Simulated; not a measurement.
# S4Na6Au2, LDA: a self-consistent calculation at fixed positions

Program: an electronic-structure code (development build), plane waves with its own PAW datasets. The cell is strained, with displaced atoms. It was generated, and needn't be a real material.

## Input

Lengths are in Å, energies in eV and positions fractional. Keys for the starting density, mixing and convergence are left out.

```yaml
crystal:
  lattice:
    - [3.717175, 2.120132, 5.591767]
    - [-3.838415, 2.291682, 5.60699]
    - [0.087947, -4.124366, 5.485556]
  atoms:
    - { symbol: S, position: [0.136258, 0.150098, 0.116148] }
    - { symbol: S, position: [0.338813, 0.392106, 0.372144] }
    - { symbol: S, position: [0.890415, 0.834022, 0.846468] }
    - { symbol: S, position: [0.626056, 0.631759, 0.655637] }
    - { symbol: Na, position: [0.001661, 0.539299, 0.244287] }
    - { symbol: Na, position: [0.260209, 0.934723, 0.560794] }
    - { symbol: Na, position: [0.512115, 0.231906, 0.017342] }
    - { symbol: Na, position: [0.035216, 0.479116, 0.74546] }
    - { symbol: Na, position: [0.762944, 0.01651, 0.46096] }
    - { symbol: Na, position: [0.46271, 0.760856, 0.022922] }
    - { symbol: Au, position: [0.009845, 0.013617, 0.00422] }
    - { symbol: Au, position: [0.491325, 0.519769, 0.52096] }
kpoints:
  mp_grid: { grid: [3, 3, 3], shift: [0.0, 0.0, 0.0] }
magnetization:
  spin_polarized: false
scf:
  occupations: { method: fermi_dirac }
  lower_state_search: "off"
hamiltonian:
  pseudopotentials: { kind: paw }
  xc: lda
basis:
  ecutwfc: 420
```

## Result

- Free energy: -38017.1128 eV per cell, -3168.0927 eV per atom (its zero depends on the PAW datasets)
- Energy extrapolated to zero smearing: -38017.1128 eV per cell
- Valence electrons: 116
- k-points at the start of the run: 14
- Spin: not polarised

Electrons near each atom are the smooth valence density's integral over a sphere (radii in Å: S 1.32, Na 1.40, Au 1.40). The spheres may overlap, only waves up to 11 Å⁻¹ are summed, and the values aren't ionic charges.

| Atom | Electrons |
|---|---|
| S 1 | 5.63 |
| S 2 | 5.36 |
| S 3 | 5.28 |
| S 4 | 5.59 |
| Na 5 | 8.36 |
| Na 6 | 8.40 |
| Na 7 | 8.32 |
| Na 8 | 8.45 |
| Na 9 | 8.31 |
| Na 10 | 8.36 |
| Au 11 | 18.11 |
| Au 12 | 18.12 |

Long-wave Fourier components of the smooth valence density, as the integral over the cell of the density times exp(-iG·r), in electrons:

| h k l | d, Å | Re | Im |
|---|---|---|---|
| 0 1 0 | 6.195 | -0.78 | 4.89 |
| 1 0 0 | 5.968 | 1.19 | -6.37 |
| 0 0 1 | 5.844 | 1.19 | 2.12 |
| 1 1 1 | 5.559 | 2.51 | -0.89 |
| 1 0 1 | 5.132 | 20.1 | -2.69 |
| 1 1 0 | 5.125 | 18.8 | -0.23 |
| 0 1 1 | 5.017 | 16.9 | -7.55 |
| 1 -1 0 | 3.775 | 20.8 | 4.60 |
| 0 1 -1 | 3.755 | 28.3 | -3.38 |
| 1 0 -1 | 3.610 | 20.4 | -0.62 |
| 1 2 1 | 3.561 | 20.1 | -7.46 |
| 2 1 1 | 3.510 | 23.7 | -6.33 |
| 1 1 2 | 3.426 | 21.9 | -8.61 |
| 1 -1 1 | 3.233 | 1.66 | -2.88 |

This state isn't known to be the ground state.
